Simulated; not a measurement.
# B8Co8, r2SCAN: a self-consistent calculation at fixed positions

Program: an electronic-structure code (development build), plane waves with its own PAW datasets. The cell is a known structure type with other elements put in, at an estimated volume. It was generated, and needn't be a real material.

## Input

Lengths are in Å, energies in eV and positions fractional. Keys for the starting density, mixing and convergence are left out.

```yaml
crystal:
  lattice:
    - [0.0, 5.04733, 0.0]
    - [4.686124, -2.523665, 0.0]
    - [-0.537306, 2.523665, -7.515573]
  atoms:
    - { symbol: B, position: [0.35321, 0.93379, 0.81219] }
    - { symbol: B, position: [0.23161, 0.56621, 0.68781] }
    - { symbol: B, position: [0.64679, 0.06621, 0.18781] }
    - { symbol: B, position: [0.76839, 0.43379, 0.31219] }
    - { symbol: B, position: [0.13678, 0.83853, 0.64345] }
    - { symbol: B, position: [0.9417, 0.66147, 0.85655] }
    - { symbol: B, position: [0.86322, 0.16147, 0.35655] }
    - { symbol: B, position: [0.0583, 0.33853, 0.14345] }
    - { symbol: Co, position: [0.68847, 0.34197, 0.64117] }
    - { symbol: Co, position: [0.98767, 0.15803, 0.85883] }
    - { symbol: Co, position: [0.31153, 0.65803, 0.35883] }
    - { symbol: Co, position: [0.01233, 0.84197, 0.14117] }
    - { symbol: Co, position: [0.46282, 0.69074, 0.95332] }
    - { symbol: Co, position: [0.7254, 0.80926, 0.54668] }
    - { symbol: Co, position: [0.53718, 0.30926, 0.04668] }
    - { symbol: Co, position: [0.2746, 0.19074, 0.45332] }
kpoints:
  mp_grid: { grid: [4, 4, 3], shift: [0.5, 0.0, 0.5] }
magnetization:
  spin_polarized: false
scf:
  occupations: { method: fermi_dirac }
  lower_state_search: "off"
hamiltonian:
  pseudopotentials: { kind: paw }
  xc: r2scan
basis:
  ecutwfc: 500
```

## Result

- Free energy: -42292.2414 eV per cell, -2643.2651 eV per atom (its zero depends on the PAW datasets)
- Energy extrapolated to zero smearing: -42291.8418 eV per cell
- Valence electrons: 160
- k-points at the start of the run: 24
- Spin: not polarised

Electrons near each atom are the smooth valence density's integral over a sphere (radii in Å: B 1.15, Co 1.39). The spheres may overlap, only waves up to 11 Å⁻¹ are summed, and the values aren't ionic charges.

| Atom | Electrons |
|---|---|
| B 1 | 2.82 |
| B 2 | 2.82 |
| B 3 | 2.82 |
| B 4 | 2.82 |
| B 5 | 2.89 |
| B 6 | 2.89 |
| B 7 | 2.89 |
| B 8 | 2.89 |
| Co 9 | 16.39 |
| Co 10 | 16.39 |
| Co 11 | 16.39 |
| Co 12 | 16.39 |
| Co 13 | 16.52 |
| Co 14 | 16.52 |
| Co 15 | 16.52 |
| Co 16 | 16.52 |

Long-wave Fourier components of the smooth valence density, as the integral over the cell of the density times exp(-iG·r), in electrons:

| h k l | d, Å | Re | Im |
|---|---|---|---|
| 1 0 0 | 4.299 | -10.4 | 0.00 |
| 1 -1 1 | 4.299 | -10.4 | 0.00 |
| 1 -1 0 | 4.221 | 19.0 | 0.00 |
| 1 0 1 | 4.221 | -19.0 | 0.00 |
| 0 1 -1 | 4.103 | -13.8 | 0.00 |
| 0 1 1 | 3.848 | 13.7 | 0.00 |
| 0 0 2 | 3.758 | 28.5 | 0.00 |
| 1 0 -1 | 3.381 | 22.2 | 0.00 |
| 1 -1 2 | 3.381 | -22.2 | 0.00 |
| 1 0 2 | 3.269 | 7.90 | 0.00 |
| 1 -1 -1 | 3.269 | 7.90 | 0.00 |
| 1 1 0 | 2.639 | 28.3 | 0.00 |
| 1 -2 1 | 2.639 | -28.3 | 0.00 |
| 1 1 1 | 2.584 | 46.6 | 0.00 |

This state isn't known to be the ground state. Spin polarisation was switched off, and a magnetic state may lie much lower.
